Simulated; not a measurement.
# Er4Sb4, PBE +U: a self-consistent calculation at fixed positions

Program: an electronic-structure code (development build), plane waves with its own PAW datasets. The cell is strained, with displaced atoms. It was generated, and needn't be a real material.

## Input

Lengths are in Å, energies in eV and positions fractional. Keys for the starting density, mixing and convergence are left out.

```yaml
crystal:
  lattice:
    - [-5.985512, 3.157116, 2.758597]
    - [3.262766, -3.003993, 5.904091]
    - [2.94608, 2.938278, 0.125486]
  atoms:
    - { symbol: Er, position: [0.997928, 0.012828, 0.013242], spin: 3.0 }
    - { symbol: Er, position: [0.995834, 0.493758, 0.504747], spin: -3.0 }
    - { symbol: Er, position: [0.506279, 0.763246, 0.243913], spin: 3.0 }
    - { symbol: Er, position: [0.487891, 0.247706, 0.762425], spin: -3.0 }
    - { symbol: Sb, position: [0.25605, 0.363576, 0.102768] }
    - { symbol: Sb, position: [0.250405, 0.868754, 0.631049] }
    - { symbol: Sb, position: [0.742757, 0.122416, 0.392464] }
    - { symbol: Sb, position: [0.752568, 0.62476, 0.852378] }
kpoints:
  mp_grid: { grid: [3, 3, 5], shift: [0.5, 0.5, 0.5] }
magnetization:
  spin_polarized: true
scf:
  occupations: { method: fermi_dirac }
hamiltonian:
  pseudopotentials: { kind: paw }
  xc: pbe
  hubbard:
    projectors: all-electron-ortho-atomic
    sites: [{ species: Er, l: f, u_eff: 2.07 }]
basis:
  ecutwfc: 420
```

## Result

- Free energy: -74292.5562 eV per cell, -9286.5695 eV per atom (its zero depends on the PAW datasets)
- Energy extrapolated to zero smearing: -74292.4463 eV per cell
- Valence electrons: 148
- k-points at the start of the run: 23
- Spin: collinear
- Total spin moment of the cell: about -0.1 μB

Electrons near each atom are the smooth valence density's integral over a sphere (radii in Å: Er 1.40, Sb 1.40). The spheres may overlap, only waves up to 11 Å⁻¹ are summed, and the values aren't ionic charges. The spin moments are the program's own, from other spheres that don't overlap.

| Atom | Electrons | Spin moment, μB |
|---|---|---|
| Er 1 | 19.96 | 2.76 |
| Er 2 | 19.94 | -2.76 |
| Er 3 | 19.96 | 2.77 |
| Er 4 | 19.99 | -2.78 |
| Sb 5 | 13.43 | 0.00 |
| Sb 6 | 13.38 | -0.01 |
| Sb 7 | 13.43 | 0.00 |
| Sb 8 | 13.36 | 0.00 |

Long-wave Fourier components of the smooth valence density, as its integral over the cell times exp(-iG·r), in electrons:

| h k l | d, Å | Re | Im |
|---|---|---|---|
| 0 1 0 | 7.175 | 2.38 | -2.63 |
| 1 0 0 | 6.859 | -0.88 | 0.05 |
| 1 -1 0 | 5.654 | 0.41 | 0.96 |
| 1 1 0 | 4.469 | -4.40 | -1.66 |
| 0 0 1 | 4.016 | 1.24 | 2.43 |
| 1 0 -1 | 3.939 | -3.29 | -3.42 |
| 1 -1 -1 | 3.642 | 2.30 | 0.68 |
| 0 2 0 | 3.588 | -1.95 | 0.74 |
| 1 -2 0 | 3.532 | 22.7 | 7.43 |
| 0 1 -1 | 3.524 | 0.39 | 1.47 |
| 0 1 1 | 3.484 | 23.0 | -6.79 |
| 2 0 0 | 3.429 | 22.6 | 2.59 |
| 2 -1 0 | 3.417 | -2.20 | -0.10 |
| 1 1 -1 | 3.291 | 22.4 | 1.97 |

This state isn't known to be the ground state. An open f shell has many self-consistent states, and a run often ends in a higher one.
